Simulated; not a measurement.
# Li2P2S6, r2SCAN: a self-consistent calculation at fixed positions

Program: an electronic-structure code (development build), plane waves with its own PAW datasets. The cell is a known structure type with other elements put in, at an estimated volume, with no exact symmetry. It was generated, and needn't be a real material.

## Input

Lengths are in Å, energies in eV and positions fractional. Keys for the starting density, mixing and convergence are left out.

```yaml
crystal:
  lattice:
    - [5.38535515, 3.39405303, -0.11832951]
    - [5.35052011, -3.33879203, -0.02508577]
    - [3.73459692, 0.08949751, -5.26778615]
  atoms:
    - { symbol: Li, position: [0.258845, 0.740736, 0.002544] }
    - { symbol: Li, position: [0.740392, 0.293639, 0.992586] }
    - { symbol: P, position: [0.104733, 0.190249, 0.408038] }
    - { symbol: P, position: [0.836021, 0.841046, 0.590732] }
    - { symbol: S, position: [0.760145, 0.201839, 0.517745] }
    - { symbol: S, position: [0.208591, 0.751183, 0.514044] }
    - { symbol: S, position: [0.180952, 0.234474, 0.63703] }
    - { symbol: S, position: [0.820921, 0.771463, 0.320935] }
    - { symbol: S, position: [0.338809, 0.320075, 0.078224] }
    - { symbol: S, position: [0.665327, 0.702188, 0.945893] }
kpoints:
  mp_grid: { grid: [4, 4, 4], shift: [0.5, 0.0, 0.5] }
magnetization:
  spin_polarized: false
scf:
  occupations: { method: fermi_dirac }
  lower_state_search: "off"
hamiltonian:
  pseudopotentials: { kind: paw }
  xc: r2scan
basis:
  ecutwfc: 500
```

## Result

- Free energy: -7367.8650 eV per cell, -736.7865 eV per atom (its zero depends on the PAW datasets)
- Energy extrapolated to zero smearing: -7367.8649 eV per cell
- Valence electrons: 52
- k-points at the start of the run: 32
- Spin: not polarised

Electrons near each atom are the smooth valence density's integral over a sphere (radii in Å: Li 1.40, P 1.39, S 1.32). The spheres may overlap, only waves up to 11 Å⁻¹ are summed, and the values aren't ionic charges.

| Atom | Electrons |
|---|---|
| Li 1 | 2.84 |
| Li 2 | 2.86 |
| P 3 | 6.01 |
| P 4 | 6.11 |
| S 5 | 5.90 |
| S 6 | 5.49 |
| S 7 | 5.58 |
| S 8 | 5.46 |
| S 9 | 5.71 |
| S 10 | 5.71 |

Long-wave Fourier components of the smooth valence density, as its integral over the cell times exp(-iG·r), in electrons:

| h k l | d, Å | Re | Im |
|---|---|---|---|
| 0 1 0 | 5.337 | 1.50 | 0.31 |
| 1 0 0 | 5.298 | 4.85 | 0.89 |
| 0 0 1 | 5.216 | -6.55 | -0.38 |
| 1 1 1 | 5.142 | 0.61 | -0.59 |
| 1 0 1 | 4.725 | -10.4 | 0.18 |
| 0 1 1 | 4.595 | -6.55 | 2.03 |
| 1 1 0 | 4.338 | -1.94 | 1.94 |
| 1 -1 0 | 3.365 | 6.38 | 1.43 |
| 1 1 2 | 3.227 | 12.4 | -0.39 |
| 0 1 -1 | 3.222 | -6.25 | 0.61 |
| 2 1 1 | 3.170 | 6.73 | -0.61 |
| 1 0 -1 | 3.163 | -7.81 | 0.34 |
| 1 2 1 | 3.146 | 4.98 | -1.46 |
| 1 -1 1 | 2.864 | -0.76 | -2.17 |

This state isn't known to be the ground state.
